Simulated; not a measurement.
# Rh4Ge4, revPBE: a self-consistent calculation at fixed positions

Program: an electronic-structure code (development build), plane waves with its own PAW datasets. The cell is a slab in vacuum. It was generated, and needn't be a real material.

## Input

Lengths are in Å, energies in eV and positions fractional. Keys for the starting density, mixing and convergence are left out.

```yaml
crystal:
  lattice:
    - [3.41988, 0.0, 0.0]
    - [-0.019629, 6.504011, 0.0]
    - [0.0, 0.0, 21.78169312]
  atoms:
    - { symbol: Rh, position: [0.274346, 0.199424, 0.40214911], spin: 1.0 }
    - { symbol: Rh, position: [0.775132, 0.804203, 0.39023596], spin: -1.0 }
    - { symbol: Rh, position: [0.742014, 0.703191, 0.52330524], spin: 1.0 }
    - { symbol: Rh, position: [0.268867, 0.273638, 0.53385289], spin: -1.0 }
    - { symbol: Ge, position: [0.291678, 0.563489, 0.44695326], spin: 0.0 }
    - { symbol: Ge, position: [0.754301, 0.451291, 0.60976404], spin: 0.0 }
    - { symbol: Ge, position: [0.753131, 0.084998, 0.48186314], spin: 0.0 }
    - { symbol: Ge, position: [0.227346, 0.941542, 0.57703514], spin: 0.0 }
kpoints:
  mp_grid: { grid: [5, 3, 1], shift: [0.5, 0.0, 0.0] }
magnetization:
  spin_polarized: true
scf:
  occupations: { method: fermi_dirac }
hamiltonian:
  pseudopotentials: { kind: paw }
  xc: revpbe
efield:
  axis: 3
  dipole_correction: true
  amplitude: 0.263
basis:
  ecutwfc: 420
```

## Result

- Free energy: -42827.6401 eV per cell, -5353.4550 eV per atom (its zero depends on the PAW datasets)
- Energy extrapolated to zero smearing: -42827.4964 eV per cell
- Valence electrons: 124
- k-points at the start of the run: 8
- Spin: collinear
- Total spin moment of the cell: about -0.1 μB

Electrons near each atom are the smooth valence density's integral over a sphere (radii in Å: Rh 1.40, Ge 1.40). The spheres may overlap, only waves up to 11 Å⁻¹ are summed, and the values aren't ionic charges. The spin moments are the program's own, from other spheres that don't overlap.

| Atom | Electrons | Spin moment, μB |
|---|---|---|
| Rh 1 | 16.08 | -0.05 |
| Rh 2 | 15.96 | -0.04 |
| Rh 3 | 16.39 | 0.00 |
| Rh 4 | 16.51 | -0.01 |
| Ge 5 | 12.99 | 0.00 |
| Ge 6 | 12.69 | 0.00 |
| Ge 7 | 13.24 | 0.00 |
| Ge 8 | 12.89 | 0.00 |

Long-wave Fourier components of the smooth valence density, as its integral over the cell times exp(-iG·r), in electrons:

| h k l | d, Å | Re | Im |
|---|---|---|---|
| 0 0 1 | 21.782 | -110 | -5.30 |
| 0 0 2 | 10.891 | 73.1 | 7.09 |
| 0 0 3 | 7.261 | -29.6 | -3.88 |
| 0 1 0 | 6.504 | 2.13 | -1.41 |
| 0 1 1 | 6.232 | 0.87 | -4.96 |
| 0 1 -1 | 6.232 | -5.20 | 8.38 |
| 0 1 2 | 5.584 | -1.83 | 6.40 |
| 0 1 -2 | 5.584 | 6.08 | -11.1 |
| 0 0 4 | 5.445 | -4.87 | -3.03 |
| 0 1 3 | 4.845 | 0.44 | -1.85 |
| 0 1 -3 | 4.845 | -3.81 | 7.22 |
| 0 0 5 | 4.356 | 20.8 | 10.5 |
| 0 1 4 | 4.175 | 1.94 | -6.03 |
| 0 1 -4 | 4.175 | -0.51 | 1.41 |

This state isn't known to be the ground state.
